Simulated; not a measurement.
# Li10O12Re2, PBEsol: a self-consistent calculation at fixed positions

Program: an electronic-structure code (development build), plane waves with its own PAW datasets. The cell is a slab in vacuum. It was generated, and needn't be a real material.

## Input

Lengths are in Å, energies in eV and positions fractional. Keys for the starting density, mixing and convergence are left out.

```yaml
crystal:
  lattice:
    - [5.259439, 0.0, 0.0]
    - [-2.525804, 4.546373, 0.0]
    - [0.0, 0.0, 25.76673629]
  atoms:
    - { symbol: Li, position: [0.919951, 0.567177, 0.48220107] }
    - { symbol: Li, position: [0.296384, 0.930246, 0.66502516] }
    - { symbol: Li, position: [0.643189, 0.923492, 0.48150326] }
    - { symbol: Li, position: [0.010815, 0.296206, 0.66908681] }
    - { symbol: Li, position: [0.928495, 0.261603, 0.39541102] }
    - { symbol: Li, position: [0.312249, 0.606753, 0.58189313] }
    - { symbol: Li, position: [0.306853, 0.965774, 0.3887061] }
    - { symbol: Li, position: [0.700191, 0.27401, 0.5827643] }
    - { symbol: O, position: [0.634729, 0.937431, 0.34278645] }
    - { symbol: O, position: [0.008704, 0.290631, 0.5352888] }
    - { symbol: O, position: [0.29431, 0.595289, 0.43410481] }
    - { symbol: O, position: [0.653851, 0.915831, 0.63209595] }
    - { symbol: O, position: [0.637623, 0.265815, 0.4397617] }
    - { symbol: O, position: [0.941002, 0.590421, 0.63182716] }
    - { symbol: O, position: [0.966715, 0.661595, 0.32988268] }
    - { symbol: O, position: [0.288178, 0.955362, 0.53342827] }
    - { symbol: O, position: [0.971717, 0.940828, 0.43758422] }
    - { symbol: O, position: [0.375452, 0.323176, 0.63011722] }
    - { symbol: O, position: [0.26435, 0.281204, 0.33598697] }
    - { symbol: O, position: [0.573872, 0.569759, 0.52498803] }
    - { symbol: Li, position: [0.636796, 0.610155, 0.39311972] }
    - { symbol: Li, position: [0.979396, 0.944014, 0.57929627] }
    - { symbol: Re, position: [0.300362, 0.291226, 0.48814251] }
    - { symbol: Re, position: [0.674112, 0.575658, 0.67011732] }
kpoints:
  mp_grid: { grid: [4, 4, 1], shift: [0.0, 0.0, 0.0] }
magnetization:
  spin_polarized: false
scf:
  occupations: { method: fermi_dirac }
  lower_state_search: "off"
hamiltonian:
  pseudopotentials: { kind: paw }
  xc: pbesol
efield:
  axis: 3
  dipole_correction: true
  amplitude: 0.191
basis:
  ecutwfc: 420
```

## Result

- Free energy: -30227.0341 eV per cell, -1259.4598 eV per atom (its zero depends on the PAW datasets)
- Energy extrapolated to zero smearing: -30226.6561 eV per cell
- Valence electrons: 132
- k-points at the start of the run: 10
- Spin: not polarised

Electrons near each atom are the smooth valence density's integral over a sphere (radii in Å: Li 1.40, O 0.95, Re 1.40). The spheres may overlap, only waves up to 11 Å⁻¹ are summed, and the values aren't ionic charges.

| Atom | Electrons |
|---|---|
| Li 1 | 3.38 |
| Li 2 | 3.02 |
| Li 3 | 3.28 |
| Li 4 | 3.01 |
| Li 5 | 3.29 |
| Li 6 | 3.27 |
| Li 7 | 3.01 |
| Li 8 | 3.24 |
| O 9 | 5.19 |
| O 10 | 5.67 |
| O 11 | 5.52 |
| O 12 | 5.59 |
| O 13 | 5.58 |
| O 14 | 5.90 |
| O 15 | 5.11 |
| O 16 | 5.58 |
| O 17 | 5.55 |
| O 18 | 5.74 |
| O 19 | 5.14 |
| O 20 | 5.80 |
| Li 21 | 3.10 |
| Li 22 | 3.19 |
| Re 23 | 14.07 |
| Re 24 | 14.61 |

Long-wave Fourier components of the smooth valence density, as the integral over the cell of the density times exp(-iG·r), in electrons:

| h k l | d, Å | Re | Im |
|---|---|---|---|
| 0 0 1 | 25.767 | -101 | 9.42 |
| 0 0 2 | 12.883 | 34.6 | -8.75 |
| 0 0 3 | 8.589 | 13.7 | -1.52 |
| 0 0 4 | 6.442 | -15.7 | 12.3 |
| 0 0 5 | 5.153 | -11.6 | -15.6 |
| 1 0 0 | 4.598 | -7.07 | 0.30 |
| 0 1 0 | 4.546 | -13.0 | -4.86 |
| 1 0 1 | 4.526 | -3.22 | -0.52 |
| 1 0 -1 | 4.526 | 14.2 | 9.41 |
| 1 -1 0 | 4.507 | 20.2 | -5.25 |
| 0 1 1 | 4.477 | 5.13 | -2.11 |
| 0 1 -1 | 4.477 | 11.1 | 17.4 |
| 1 -1 1 | 4.440 | -9.71 | 6.99 |
| 1 -1 -1 | 4.440 | -20.7 | -3.09 |

This state isn't known to be the ground state.
